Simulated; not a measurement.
# Mn2C2O6, r2SCAN: a self-consistent calculation at fixed positions

Program: an electronic-structure code (development build), plane waves with its own PAW datasets. The cell is strained, with displaced atoms. It was generated, and needn't be a real material.

## Input

Lengths are in Å, energies in eV and positions fractional. Keys for the starting density, mixing and convergence are left out.

```yaml
crystal:
  lattice:
    - [4.813931, 0.006871, 0.003544]
    - [-2.401015, 4.178178, -0.003116]
    - [-2.401111, 1.38874, 5.269361]
  atoms:
    - { symbol: Mn, position: [0.986898, 0.988821, 0.985595] }
    - { symbol: Mn, position: [0.47628, 0.562136, 0.482146] }
    - { symbol: C, position: [0.251578, 0.763669, 0.767654] }
    - { symbol: C, position: [0.751127, 0.240068, 0.240655] }
    - { symbol: O, position: [0.537749, 0.751223, 0.774263] }
    - { symbol: O, position: [0.264384, 0.034796, 0.763319] }
    - { symbol: O, position: [0.949171, 0.502616, 0.728987] }
    - { symbol: O, position: [0.494384, 0.256059, 0.248481] }
    - { symbol: O, position: [0.74044, 0.000392, 0.228525] }
    - { symbol: O, position: [0.042183, 0.522233, 0.273271] }
kpoints:
  mp_grid: { grid: [5, 5, 4], shift: [0.5, 0.5, 0.0] }
magnetization:
  spin_polarized: false
scf:
  occupations: { method: fermi_dirac }
  lower_state_search: "off"
hamiltonian:
  pseudopotentials: { kind: paw }
  xc: r2scan
basis:
  ecutwfc: 500
```

## Result

- Free energy: -11715.6710 eV per cell, -1171.5671 eV per atom (its zero depends on the PAW datasets)
- Energy extrapolated to zero smearing: -11715.4698 eV per cell
- Valence electrons: 74
- k-points at the start of the run: 51
- Spin: not polarised

Electrons near each atom are the smooth valence density's integral over a sphere (radii in Å: Mn 1.40, C 1.06, O 0.95). The spheres may overlap, only waves up to 11 Å⁻¹ are summed, and the values aren't ionic charges.

| Atom | Electrons |
|---|---|
| Mn 1 | 14.14 |
| Mn 2 | 14.28 |
| C 3 | 5.32 |
| C 4 | 6.11 |
| O 5 | 5.84 |
| O 6 | 5.98 |
| O 7 | 5.81 |
| O 8 | 5.93 |
| O 9 | 6.17 |
| O 10 | 5.87 |

Long-wave Fourier components of the smooth valence density, as its integral over the cell times exp(-iG·r), in electrons:

| h k l | d, Å | Re | Im |
|---|---|---|---|
| 0 0 1 | 5.272 | 1.11 | -0.33 |
| 0 1 0 | 4.043 | 0.99 | 5.02 |
| 1 0 0 | 4.040 | -0.96 | 0.52 |
| 1 -1 -1 | 4.028 | -0.52 | -6.77 |
| 0 1 1 | 3.696 | 11.9 | -0.55 |
| 1 0 -1 | 3.692 | 10.3 | 0.65 |
| 1 -1 0 | 3.689 | 8.70 | 4.85 |
| 0 1 -1 | 2.874 | 31.9 | -4.65 |
| 1 0 1 | 2.873 | 26.3 | 4.58 |
| 1 -1 -2 | 2.866 | 29.5 | 2.57 |
| 0 0 2 | 2.636 | -8.31 | 4.92 |
| 0 1 2 | 2.522 | -2.18 | 3.87 |
| 1 -1 1 | 2.521 | 4.92 | -2.30 |
| 1 0 -2 | 2.521 | -1.64 | -0.21 |

This state isn't known to be the ground state.
